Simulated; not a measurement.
# SmYb, PBE: a self-consistent calculation at fixed positions

Program: an electronic-structure code (development build), plane waves with its own PAW datasets. The cell is a known structure type with other elements put in, at an estimated volume. It was generated, and needn't be a real material.

## Input

Lengths are in Å, energies in eV and positions fractional. Keys for the starting density, mixing and convergence are left out.

```yaml
crystal:
  lattice:
    - [0.0, 3.03255047, 3.03255047]
    - [3.03255047, 0.0, 3.03255047]
    - [3.03255047, 3.03255047, 0.0]
  atoms:
    - { symbol: Sm, position: [0.5, 0.5, 0.5] }
    - { symbol: Yb, position: [0.0, 0.0, 0.0] }
kpoints:
  mp_grid: { grid: [5, 5, 5], shift: [0.0, 0.0, 0.0] }
magnetization:
  spin_polarized: true
scf:
  occupations: { method: fermi_dirac }
hamiltonian:
  pseudopotentials: { kind: paw }
  xc: pbe
basis:
  ecutwfc: 420
```

## Result

- Free energy: -22038.2065 eV per cell, -11019.1033 eV per atom (its zero depends on the PAW datasets)
- Energy extrapolated to zero smearing: -22038.0792 eV per cell
- Valence electrons: 40
- k-points at the start of the run: 10
- Spin: collinear
- Total spin moment of the cell: about 6.0 μB

Electrons near each atom are the smooth valence density's integral over a sphere (radii in Å: Sm 1.40, Yb 1.40). The spheres may overlap, only waves up to 11 Å⁻¹ are summed, and the values aren't ionic charges. The spin moments are the program's own, from other spheres that don't overlap.

| Atom | Electrons | Spin moment, μB |
|---|---|---|
| Sm 1 | 13.97 | 5.69 |
| Yb 2 | 22.25 | 0.04 |

Long-wave Fourier components of the smooth valence density, as its integral over the cell times exp(-iG·r), in electrons:

| h k l | d, Å | Re | Im |
|---|---|---|---|
| 1 1 1 | 3.502 | 7.86 | 0.00 |
| 0 0 1 | 3.502 | 7.86 | 0.00 |
| 0 1 0 | 3.502 | 7.86 | 0.00 |
| 1 0 0 | 3.502 | 7.86 | 0.00 |
| 0 1 1 | 3.033 | 25.2 | 0.00 |
| 1 0 1 | 3.033 | 25.2 | 0.00 |
| 1 1 0 | 3.033 | 25.2 | 0.00 |
| 0 1 -1 | 2.144 | 18.7 | 0.00 |
| 1 0 -1 | 2.144 | 18.7 | 0.00 |
| 1 1 2 | 2.144 | 18.7 | 0.00 |
| 1 2 1 | 2.144 | 18.7 | 0.00 |
| 1 -1 0 | 2.144 | 18.7 | 0.00 |
| 2 1 1 | 2.144 | 18.7 | 0.00 |
| 2 2 1 | 1.829 | 6.37 | 0.00 |

This state isn't known to be the ground state. An open f shell has many self-consistent states, and a run often ends in a higher one.
